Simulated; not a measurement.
# CdInNi2, r2SCAN0: a self-consistent calculation at fixed positions

Program: an electronic-structure code (development build), plane waves with its own PAW datasets. The cell is a known structure type with other elements put in, then strained and with its atoms displaced. It was generated, and needn't be a real material.

## Input

Lengths are in Å, energies in eV and positions fractional. Keys for the starting density, mixing and convergence are left out.

```yaml
crystal:
  lattice:
    - [-0.072951, 3.253046, 3.305247]
    - [3.216971, -0.024694, 3.25699]
    - [3.251227, 3.239044, -0.058949]
  atoms:
    - { symbol: Cd, position: [0.520892, 0.40088, 0.515159], spin: 0.0 }
    - { symbol: In, position: [0.002429, 0.941038, 0.068895], spin: 0.0 }
    - { symbol: Ni, position: [0.33839, 0.2983, 0.211908], spin: 2.0 }
    - { symbol: Ni, position: [0.781986, 0.73584, 0.791492], spin: 2.0 }
kpoints:
  mp_grid: { grid: [5, 5, 5], shift: [0, 0, 0] }
magnetization:
  spin_polarized: true
scf:
  occupations: { method: fermi_dirac }
hamiltonian:
  pseudopotentials: { kind: paw }
  xc: r2scan0
basis:
  ecutwfc: 500
```

## Result

- Free energy: -25563.2222 eV per cell, -6390.8056 eV per atom (its zero depends on the PAW datasets)
- Energy extrapolated to zero smearing: -25563.2170 eV per cell
- Valence electrons: 69
- k-points at the start of the run: 63
- Spin: collinear
- Total spin moment of the cell: about 1.9 μB

Electrons near each atom are the smooth valence density's integral over a sphere (radii in Å: Cd 1.40, In 1.40, Ni 1.38). The spheres may overlap, only waves up to 11 Å⁻¹ are summed, and the values aren't ionic charges. The spin moments are the program's own, from other spheres that don't overlap.

| Atom | Electrons | Spin moment, μB |
|---|---|---|
| Cd 1 | 18.96 | -0.01 |
| In 2 | 11.59 | -0.01 |
| Ni 3 | 17.57 | 0.93 |
| Ni 4 | 17.33 | 0.99 |

Long-wave Fourier components of the smooth valence density, as its integral over the cell times exp(-iG·r), in electrons:

| h k l | d, Å | Re | Im |
|---|---|---|---|
| 1 0 0 | 3.838 | -11.2 | 3.84 |
| 0 0 1 | 3.816 | 0.34 | -2.43 |
| 0 1 0 | 3.765 | -9.86 | -5.03 |
| 1 1 1 | 3.727 | -1.94 | -8.37 |
| 1 1 0 | 3.309 | -3.07 | 22.1 |
| 0 1 1 | 3.269 | -7.77 | 10.1 |
| 1 0 1 | 3.258 | -4.92 | 3.99 |
| 1 0 -1 | 2.365 | 36.7 | -5.88 |
| 0 1 -1 | 2.326 | 33.2 | 9.24 |
| 1 -1 0 | 2.322 | 35.9 | -15.9 |
| 2 1 1 | 2.318 | 30.5 | -14.8 |
| 1 1 2 | 2.294 | 35.4 | -10.8 |
| 1 2 1 | 2.289 | 29.3 | -1.75 |
| 2 1 0 | 2.009 | 3.06 | -10.1 |

This state isn't known to be the ground state.
